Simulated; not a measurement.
# B2As2Nb2, r2SCAN0: a self-consistent calculation at fixed positions

Program: an electronic-structure code (development build), plane waves with its own PAW datasets. The cell is a known structure type with other elements put in, at an estimated volume. It was generated, and needn't be a real material.

## Input

Lengths are in Å, energies in eV and positions fractional. Keys for the starting density, mixing and convergence are left out.

```yaml
crystal:
  lattice:
    - [3.272625, 0.0, 0.0]
    - [0.0, 3.272625, 0.0]
    - [0.0, 0.0, 7.348675]
  atoms:
    - { symbol: B, position: [0.0, 0.0, 0.0] }
    - { symbol: B, position: [0.5, 0.5, 0.0] }
    - { symbol: As, position: [0.5, 0.0, 0.609] }
    - { symbol: As, position: [0.0, 0.5, 0.391] }
    - { symbol: Nb, position: [0.5, 0.0, 0.256] }
    - { symbol: Nb, position: [0.0, 0.5, 0.744] }
kpoints:
  mp_grid: { grid: [3, 3, 1], shift: [0, 0, 0] }
magnetization:
  spin_polarized: false
scf:
  occupations: { method: fermi_dirac }
hamiltonian:
  pseudopotentials: { kind: paw }
  xc: r2scan0
basis:
  ecutwfc: 500
```

## Result

The hybrid ran on the mesh above. Its free energy and density were then corrected to a 6×6×3 mesh, by adding the change that an r2SCAN run showed between the two meshes.

- Free energy: -19166.1123 eV per cell, -3194.3521 eV per atom (its zero depends on the PAW datasets)
- Valence electrons: 62
- k-points at the start of the run: 3
- Spin: not polarised

Electrons near each atom are the smooth valence density's integral over a sphere (radii in Å: B 1.15, As 1.40, Nb 1.40). The spheres may overlap, only waves up to 11 Å⁻¹ are summed, and the values aren't ionic charges.

| Atom | Electrons |
|---|---|
| B 1 | 2.55 |
| B 2 | 2.55 |
| As 3 | 14.74 |
| As 4 | 14.74 |
| Nb 5 | 11.69 |
| Nb 6 | 11.69 |

Long-wave Fourier components of the smooth valence density, as its integral over the cell times exp(-iG·r), in electrons:

| h k l | d, Å | Re | Im |
|---|---|---|---|
| 0 0 1 | 7.349 | -17.0 | 0.00 |
| 0 0 2 | 3.674 | -8.45 | 0.00 |
| 0 1 1 | 2.990 | 0.00 | -0.72 |
| 0 1 -1 | 2.990 | 0.00 | 0.72 |
| 1 0 1 | 2.990 | 0.00 | 0.72 |
| 1 0 -1 | 2.990 | 0.00 | -0.72 |
| 0 0 3 | 2.450 | 10.9 | 0.00 |
| 0 1 2 | 2.444 | 0.00 | -16.1 |
| 0 1 -2 | 2.444 | 0.00 | 16.1 |
| 1 0 2 | 2.444 | 0.00 | 16.1 |
| 1 0 -2 | 2.444 | 0.00 | -16.1 |
| 1 1 0 | 2.314 | -24.5 | 0.00 |
| 1 -1 0 | 2.314 | -24.5 | 0.00 |
| 1 1 1 | 2.207 | 13.8 | 0.00 |

This state isn't known to be the ground state.
